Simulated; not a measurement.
# K4HgP2, PBE: a self-consistent calculation at fixed positions

Program: an electronic-structure code (development build), plane waves with its own PAW datasets. The cell is strained, with displaced atoms. It was generated, and needn't be a real material.

## Input

Lengths are in Å, energies in eV and positions fractional. Keys for the starting density, mixing and convergence are left out.

```yaml
crystal:
  lattice:
    - [3.314151, 5.100638, 0.064314]
    - [-2.778092, 4.791145, 0.040339]
    - [-0.14067, -3.201449, 8.423549]
  atoms:
    - { symbol: K, position: [0.397613, 0.376536, 0.17847] }
    - { symbol: K, position: [0.63466, 0.58121, 0.83852] }
    - { symbol: Hg, position: [0.998291, 0.985346, 0.998548] }
    - { symbol: P, position: [0.097092, 0.089364, 0.284685] }
    - { symbol: P, position: [0.922397, 0.895041, 0.708724] }
    - { symbol: K, position: [0.221798, 0.208215, 0.630283] }
    - { symbol: K, position: [0.809076, 0.794391, 0.3768] }
kpoints:
  mp_grid: { grid: [4, 4, 2], shift: [0.5, 0.0, 0.0] }
magnetization:
  spin_polarized: false
scf:
  occupations: { method: fermi_dirac }
  lower_state_search: "off"
hamiltonian:
  pseudopotentials: { kind: paw }
  xc: pbe
basis:
  ecutwfc: 420
```

## Result

- Free energy: -21478.2394 eV per cell, -3068.3199 eV per atom (its zero depends on the PAW datasets)
- Energy extrapolated to zero smearing: -21478.2387 eV per cell
- Valence electrons: 66
- k-points at the start of the run: 16
- Spin: not polarised

Electrons near each atom are the smooth valence density's integral over a sphere (radii in Å: K 1.40, Hg 1.40, P 1.39). The spheres may overlap, only waves up to 11 Å⁻¹ are summed, and the values aren't ionic charges.

| Atom | Electrons |
|---|---|
| K 1 | 7.82 |
| K 2 | 7.82 |
| Hg 3 | 18.70 |
| P 4 | 4.37 |
| P 5 | 4.36 |
| K 6 | 7.86 |
| K 7 | 7.88 |

Long-wave Fourier components of the smooth valence density, as its integral over the cell times exp(-iG·r), in electrons:

| h k l | d, Å | Re | Im |
|---|---|---|---|
| 0 0 1 | 8.457 | 12.9 | -0.03 |
| 1 0 0 | 5.324 | 17.2 | 0.47 |
| 1 0 -1 | 4.956 | 10.1 | 0.58 |
| 0 1 0 | 4.854 | 15.2 | 0.34 |
| 1 1 -1 | 4.816 | 14.8 | 0.20 |
| 1 1 0 | 4.625 | 9.88 | 2.89 |
| 0 1 -1 | 4.595 | 8.70 | 1.57 |
| 0 0 2 | 4.228 | 2.47 | 0.77 |
| 1 0 1 | 4.159 | 5.34 | 1.58 |
| 0 1 1 | 3.907 | 5.51 | 0.13 |
| 1 1 -2 | 3.850 | 5.68 | -0.47 |
| 1 0 -2 | 3.673 | 31.8 | -0.09 |
| 1 1 1 | 3.572 | 31.3 | -0.12 |
| 0 1 -2 | 3.530 | 30.6 | 3.95 |

This state isn't known to be the ground state.
